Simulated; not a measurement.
# Pt3, a composed functional: a self-consistent calculation at fixed positions

Program: an electronic-structure code (development build), plane waves with its own PAW datasets. The cell is a crystal's, with a point defect. It was generated, and needn't be a real material.

## Input

Lengths are in Å, energies in eV and positions fractional. Keys for the starting density, mixing and convergence are left out.

```yaml
crystal:
  lattice:
    - [4.215925, -0.094179, -0.059578]
    - [-0.094179, 4.129824, 0.180142]
    - [-0.059578, 0.180142, 4.106158]
  atoms:
    - { symbol: Pt, position: [0.996015, 0.511852, 0.501862] }
    - { symbol: Pt, position: [0.511402, 0.008608, 0.492732] }
    - { symbol: Pt, position: [0.525489, 0.506163, 0.00134] }
kpoints:
  mp_grid: { grid: [4, 5, 5], shift: [0.0, 0.0, 0.0] }
magnetization:
  spin_polarized: false
scf:
  occupations: { method: fermi_dirac }
  lower_state_search: "off"
hamiltonian:
  pseudopotentials: { kind: paw }
  xc: { exchange: r2scan, correlation: pbe }
basis:
  ecutwfc: 500
```

## Result

- Free energy: -37601.6715 eV per cell, -12533.8905 eV per atom (its zero depends on the PAW datasets)
- Energy extrapolated to zero smearing: -37601.6161 eV per cell
- Valence electrons: 54
- k-points at the start of the run: 51
- Spin: not polarised

Electrons near each atom are the smooth valence density's integral over a sphere (radii in Å: Pt 1.40). The spheres may overlap, only waves up to 11 Å⁻¹ are summed, and the values aren't ionic charges.

| Atom | Electrons |
|---|---|
| Pt 1 | 16.62 |
| Pt 2 | 16.65 |
| Pt 3 | 16.65 |

Long-wave Fourier components of the smooth valence density, as its integral over the cell times exp(-iG·r), in electrons:

| h k l | d, Å | Re | Im |
|---|---|---|---|
| 1 0 0 | 4.212 | -13.4 | 3.52 |
| 0 1 0 | 4.115 | -13.4 | 0.80 |
| 0 0 1 | 4.093 | -13.4 | -0.57 |
| 0 1 1 | 3.036 | -10.9 | -0.33 |
| 1 -1 0 | 3.009 | -10.8 | -2.22 |
| 1 0 -1 | 2.974 | -10.6 | -0.05 |
| 1 0 1 | 2.898 | -10.3 | 1.33 |
| 1 1 0 | 2.882 | -10.5 | -0.26 |
| 0 1 -1 | 2.784 | -9.98 | 0.67 |
| 1 -1 -1 | 2.525 | 26.9 | -0.58 |
| 1 1 1 | 2.405 | 25.2 | -2.94 |
| 1 -1 1 | 2.335 | 24.3 | -0.12 |
| 1 1 -1 | 2.310 | 23.8 | -3.20 |
| 2 0 0 | 2.106 | 20.6 | -2.82 |

This state isn't known to be the ground state.
